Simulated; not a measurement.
# ZnN6Sn, PBE: a self-consistent calculation at fixed positions

Program: an electronic-structure code (development build), plane waves with its own PAW datasets. The cell is a known structure type with other elements put in, at an estimated volume. It was generated, and needn't be a real material.

## Input

Lengths are in Å, energies in eV and positions fractional. Keys for the starting density, mixing and convergence are left out.

```yaml
crystal:
  lattice:
    - [5.062362, 0.0, 0.0]
    - [-2.531181, 4.384136, 0.0]
    - [-2.531181, 1.461379, 4.464827]
  atoms:
    - { symbol: Zn, position: [0.5, 0.5, 0.5] }
    - { symbol: "N", position: [0.421, 0.981, 0.249] }
    - { symbol: "N", position: [0.019, 0.191, 0.249] }
    - { symbol: "N", position: [0.809, 0.579, 0.249] }
    - { symbol: "N", position: [0.579, 0.019, 0.751] }
    - { symbol: "N", position: [0.981, 0.809, 0.751] }
    - { symbol: "N", position: [0.191, 0.421, 0.751] }
    - { symbol: Sn, position: [0.0, 0.0, 0.0] }
kpoints:
  mp_grid: { grid: [4, 4, 4], shift: [0.0, 0.0, 0.0] }
magnetization:
  spin_polarized: false
scf:
  occupations: { method: fermi_dirac, width: 0.0197 }
  lower_state_search: "off"
hamiltonian:
  pseudopotentials: { kind: paw }
  xc: pbe
basis:
  ecutwfc: 420
```

## Result

- Free energy: -11622.2026 eV per cell, -1452.7753 eV per atom (its zero depends on the PAW datasets)
- Energy extrapolated to zero smearing: -11622.1986 eV per cell
- Valence electrons: 56
- k-points at the start of the run: 14
- Spin: not polarised

Electrons near each atom are the smooth valence density's integral over a sphere (radii in Å: Zn 1.40, N 1.02, Sn 1.40). The spheres may overlap, only waves up to 11 Å⁻¹ are summed, and the values aren't ionic charges.

| Atom | Electrons |
|---|---|
| Zn 1 | 11.06 |
| N 2 | 4.45 |
| N 3 | 4.45 |
| N 4 | 4.45 |
| N 5 | 4.45 |
| N 6 | 4.45 |
| N 7 | 4.45 |
| Sn 8 | 13.97 |

Long-wave Fourier components of the smooth valence density, as its integral over the cell times exp(-iG·r), in electrons:

| h k l | d, Å | Re | Im |
|---|---|---|---|
| 0 0 1 | 4.465 | 0.72 | 0.00 |
| 1 -1 -1 | 4.167 | 4.24 | 0.00 |
| 0 1 0 | 4.167 | 4.24 | 0.00 |
| 1 0 0 | 4.167 | 4.24 | 0.00 |
| 0 1 1 | 3.668 | 16.0 | 0.00 |
| 1 0 -1 | 3.668 | 16.0 | 0.00 |
| 1 -1 0 | 3.668 | 16.0 | 0.00 |
| 0 1 -1 | 2.661 | 17.1 | 0.00 |
| 1 0 1 | 2.661 | 17.1 | 0.00 |
| 1 -1 -2 | 2.661 | 17.1 | 0.00 |
| 1 1 0 | 2.531 | 7.20 | 0.00 |
| 1 -2 -1 | 2.531 | 7.20 | 0.00 |
| 2 -1 -1 | 2.531 | 7.20 | 0.00 |
| 0 1 2 | 2.286 | -3.20 | 0.00 |

This state isn't known to be the ground state.
